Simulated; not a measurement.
# H4O4Pb4Br4, a composed functional: a self-consistent calculation at fixed positions

Program: an electronic-structure code (development build), plane waves with its own PAW datasets. The cell is strained, with displaced atoms. It was generated, and needn't be a real material.

## Input

Lengths are in Å, energies in eV and positions fractional. Keys for the starting density, mixing and convergence are left out.

```yaml
crystal:
  lattice:
    - [7.610095, 0.003852, 0.052563]
    - [0.002131, 4.164657, -0.021779]
    - [0.071271, -0.053387, 10.267822]
  atoms:
    - { symbol: H, position: [0.297504, 0.25053, 0.386962] }
    - { symbol: H, position: [0.201006, 0.747703, 0.885797] }
    - { symbol: H, position: [0.79693, 0.246209, 0.112136] }
    - { symbol: H, position: [0.704842, 0.744894, 0.613568] }
    - { symbol: O, position: [0.38063, 0.248902, 0.461079] }
    - { symbol: O, position: [0.118611, 0.746128, 0.960659] }
    - { symbol: O, position: [0.875385, 0.260516, 0.040659] }
    - { symbol: O, position: [0.622454, 0.751001, 0.540218] }
    - { symbol: Pb, position: [0.194682, 0.246269, 0.084601] }
    - { symbol: Pb, position: [0.303569, 0.752094, 0.582132] }
    - { symbol: Pb, position: [0.695073, 0.245462, 0.416732] }
    - { symbol: Pb, position: [0.807557, 0.749078, 0.917564] }
    - { symbol: Br, position: [0.053467, 0.751756, 0.317819] }
    - { symbol: Br, position: [0.446675, 0.246753, 0.820446] }
    - { symbol: Br, position: [0.554812, 0.745833, 0.179169] }
    - { symbol: Br, position: [0.948915, 0.254197, 0.680492] }
kpoints:
  mp_grid: { grid: [3, 4, 2], shift: [0.5, 0.0, 0.5] }
magnetization:
  spin_polarized: false
scf:
  occupations: { method: fermi_dirac }
  lower_state_search: "off"
hamiltonian:
  pseudopotentials: { kind: paw }
  xc: { exchange: { rpbe: 0.48, slater: 0.52 }, correlation: lda }
basis:
  ecutwfc: 420
```

## Result

- Free energy: -60578.1746 eV per cell, -3786.1359 eV per atom (its zero depends on the PAW datasets)
- Energy extrapolated to zero smearing: -60578.1746 eV per cell
- Valence electrons: 112
- k-points at the start of the run: 12
- Spin: not polarised

Electrons near each atom are the smooth valence density's integral over a sphere (radii in Å: H 0.66, O 0.95, Pb 1.40, Br 1.40). The spheres may overlap, only waves up to 11 Å⁻¹ are summed, and the values aren't ionic charges.

| Atom | Electrons |
|---|---|
| H 1 | 0.98 |
| H 2 | 1.01 |
| H 3 | 1.12 |
| H 4 | 1.00 |
| O 5 | 5.78 |
| O 6 | 5.78 |
| O 7 | 5.82 |
| O 8 | 5.78 |
| Pb 9 | 11.77 |
| Pb 10 | 11.77 |
| Pb 11 | 11.78 |
| Pb 12 | 11.78 |
| Br 13 | 6.05 |
| Br 14 | 6.05 |
| Br 15 | 6.05 |
| Br 16 | 6.05 |

Long-wave Fourier components of the smooth valence density, as its integral over the cell times exp(-iG·r), in electrons:

| h k l | d, Å | Re | Im |
|---|---|---|---|
| 0 0 1 | 10.267 | 0.09 | -0.24 |
| 1 0 0 | 7.609 | 0.34 | 0.13 |
| 1 0 1 | 6.154 | 21.1 | 0.30 |
| 1 0 -1 | 6.073 | 20.9 | 0.14 |
| 0 0 2 | 5.133 | 28.0 | -0.32 |
| 1 0 2 | 4.283 | -17.9 | 0.19 |
| 1 0 -2 | 4.229 | 17.5 | 0.34 |
| 0 1 0 | 4.165 | 0.05 | 0.01 |
| 0 1 -1 | 3.873 | 9.20 | 0.23 |
| 0 1 1 | 3.845 | -10.5 | -0.04 |
| 2 0 0 | 3.805 | -16.2 | -0.07 |
| 1 1 0 | 3.655 | -0.46 | 0.02 |
| 1 -1 0 | 3.651 | -0.49 | -0.76 |
| 2 0 1 | 3.584 | -13.6 | 0.55 |

This state isn't known to be the ground state.
